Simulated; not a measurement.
# CuO4Pr2, PBE: a self-consistent calculation at fixed positions

Program: an electronic-structure code (development build), plane waves with its own PAW datasets. The cell is strained, with displaced atoms. It was generated, and needn't be a real material.

## Input

Lengths are in Å, energies in eV and positions fractional. Keys for the starting density, mixing and convergence are left out.

```yaml
crystal:
  lattice:
    - [0.001136, 3.96435, 0.002756]
    - [3.965196, 0.001136, 0.003913]
    - [1.977133, 1.978495, -6.105034]
  atoms:
    - { symbol: Cu, position: [0.03079, 0.98859, 0.009153] }
    - { symbol: O, position: [0.499123, 0.992605, 0.012769] }
    - { symbol: O, position: [0.005381, 0.497232, 0.99949] }
    - { symbol: O, position: [0.727182, 0.22288, 0.526267] }
    - { symbol: O, position: [0.266089, 0.727402, 0.485633] }
    - { symbol: Pr, position: [0.334682, 0.38102, 0.287714] }
    - { symbol: Pr, position: [0.66691, 0.648059, 0.710002] }
kpoints:
  mp_grid: { grid: [5, 5, 3], shift: [0.0, 0.0, 0.0] }
magnetization:
  spin_polarized: false
scf:
  occupations: { method: fermi_dirac }
  lower_state_search: "off"
hamiltonian:
  pseudopotentials: { kind: paw }
  xc: pbe
basis:
  ecutwfc: 420
```

## Result

- Free energy: -22771.3468 eV per cell, -3253.0495 eV per atom (its zero depends on the PAW datasets)
- Energy extrapolated to zero smearing: -22770.9485 eV per cell
- Valence electrons: 69
- k-points at the start of the run: 38
- Spin: not polarised

Electrons near each atom are the smooth valence density's integral over a sphere (radii in Å: Cu 1.40, O 0.95, Pr 1.40). The spheres may overlap, only waves up to 11 Å⁻¹ are summed, and the values aren't ionic charges.

| Atom | Electrons |
|---|---|
| Cu 1 | 19.09 |
| O 2 | 5.66 |
| O 3 | 5.65 |
| O 4 | 5.68 |
| O 5 | 5.70 |
| Pr 6 | 10.48 |
| Pr 7 | 10.45 |

Long-wave Fourier components of the smooth valence density, as its integral over the cell times exp(-iG·r), in electrons:

| h k l | d, Å | Re | Im |
|---|---|---|---|
| 0 0 1 | 6.108 | 12.7 | -1.07 |
| 0 1 0 | 3.774 | 6.13 | 2.20 |
| 1 0 0 | 3.772 | 6.86 | -3.24 |
| 0 1 1 | 3.769 | 8.76 | 0.78 |
| 1 0 1 | 3.769 | 4.70 | -3.73 |
| 0 0 2 | 3.054 | 22.3 | -3.20 |
| 0 1 -1 | 2.844 | 21.9 | 1.19 |
| 1 0 -1 | 2.843 | 26.2 | -2.44 |
| 1 0 2 | 2.839 | 23.5 | -3.73 |
| 0 1 2 | 2.838 | 21.7 | -2.13 |
| 1 1 1 | 2.804 | 6.73 | -4.46 |
| 1 -1 0 | 2.803 | 6.32 | -1.27 |
| 1 1 0 | 2.551 | 10.5 | -0.10 |
| 1 -1 1 | 2.548 | 12.4 | -5.00 |

This state isn't known to be the ground state.
